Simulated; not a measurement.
# Ba2Mn2Ge2N2, PBE +U: a self-consistent calculation at fixed positions

Program: an electronic-structure code (development build), plane waves with its own PAW datasets. The cell is a known structure type with other elements put in, at an estimated volume. It was generated, and needn't be a real material.

## Input

Lengths are in Å, energies in eV and positions fractional. Keys for the starting density, mixing and convergence are left out.

```yaml
crystal:
  lattice:
    - [0.0, 7.53429434, 0.0]
    - [4.34992928, 0.0, 0.0]
    - [0.0, 0.0, 5.22216933]
  atoms:
    - { symbol: Ba, position: [0.0, 0.0, 0.0] }
    - { symbol: Ba, position: [0.5, 0.5, 0.0] }
    - { symbol: Mn, position: [0.166665, 0.500005, 0.5395] }
    - { symbol: Mn, position: [0.666665, 5.0e-06, 0.5395] }
    - { symbol: Ge, position: [0.333335, 0.999995, 0.4551] }
    - { symbol: Ge, position: [0.833335, 0.499995, 0.4551] }
    - { symbol: "N", position: [0.166665, 0.500005, 0.8703] }
    - { symbol: "N", position: [0.666665, 5.0e-06, 0.8703] }
kpoints:
  mp_grid: { grid: [3, 4, 4], shift: [0.0, 0.0, 0.5] }
magnetization:
  spin_polarized: true
scf:
  occupations: { method: fermi_dirac }
hamiltonian:
  pseudopotentials: { kind: paw }
  xc: pbe
  hubbard:
    projectors: all-electron-ortho-atomic
    sites:
      - { species: Mn, l: d, u_eff: 5.88 }
      - { species: "N", l: p, u_eff: 0.0 }
    v: [{ species: [Mn, "N"], l: [d, p], v: 1.15, r_cut: 2.073 }]
basis:
  ecutwfc: 420
```

## Result

- Free energy: -29050.3192 eV per cell, -3631.2899 eV per atom (its zero depends on the PAW datasets)
- Energy extrapolated to zero smearing: -29050.2395 eV per cell
- Valence electrons: 88
- k-points at the start of the run: 18
- Spin: collinear
- Total spin moment of the cell: about -5.3 μB

Electrons near each atom are the smooth valence density's integral over a sphere (radii in Å: Ba 1.40, Mn 1.40, Ge 1.40, N 1.02). The spheres may overlap, only waves up to 11 Å⁻¹ are summed, and the values aren't ionic charges. The spin moments are the program's own, from other spheres that don't overlap.

| Atom | Electrons | Spin moment, μB |
|---|---|---|
| Ba 1 | 7.46 | 0.02 |
| Ba 2 | 7.46 | 0.02 |
| Mn 3 | 14.85 | -3.03 |
| Mn 4 | 14.85 | -3.03 |
| Ge 5 | 12.91 | 0.36 |
| Ge 6 | 12.91 | 0.36 |
| N 7 | 4.84 | 0.37 |
| N 8 | 4.84 | 0.37 |

Long-wave Fourier components of the smooth valence density, as its integral over the cell times exp(-iG·r), in electrons:

| h k l | d, Å | Re | Im |
|---|---|---|---|
| 0 0 1 | 5.222 | -28.9 | 6.15 |
| 1 1 0 | 3.767 | -16.7 | 8.27 |
| 1 -1 0 | 3.767 | -16.7 | 8.27 |
| 2 0 0 | 3.767 | -16.7 | -8.26 |
| 1 1 1 | 3.055 | 10.6 | 0.58 |
| 1 1 -1 | 3.055 | 37.9 | 5.39 |
| 1 -1 1 | 3.055 | 10.6 | 0.58 |
| 1 -1 -1 | 3.055 | 37.9 | 5.39 |
| 2 0 1 | 3.055 | 37.9 | -5.39 |
| 2 0 -1 | 3.055 | 10.6 | -0.58 |
| 0 0 2 | 2.611 | 36.4 | 6.68 |
| 0 2 0 | 2.175 | 39.1 | 0.00 |
| 3 1 0 | 2.175 | 39.1 | 0.00 |
| 3 -1 0 | 2.175 | 39.1 | 0.00 |

This state isn't known to be the ground state.
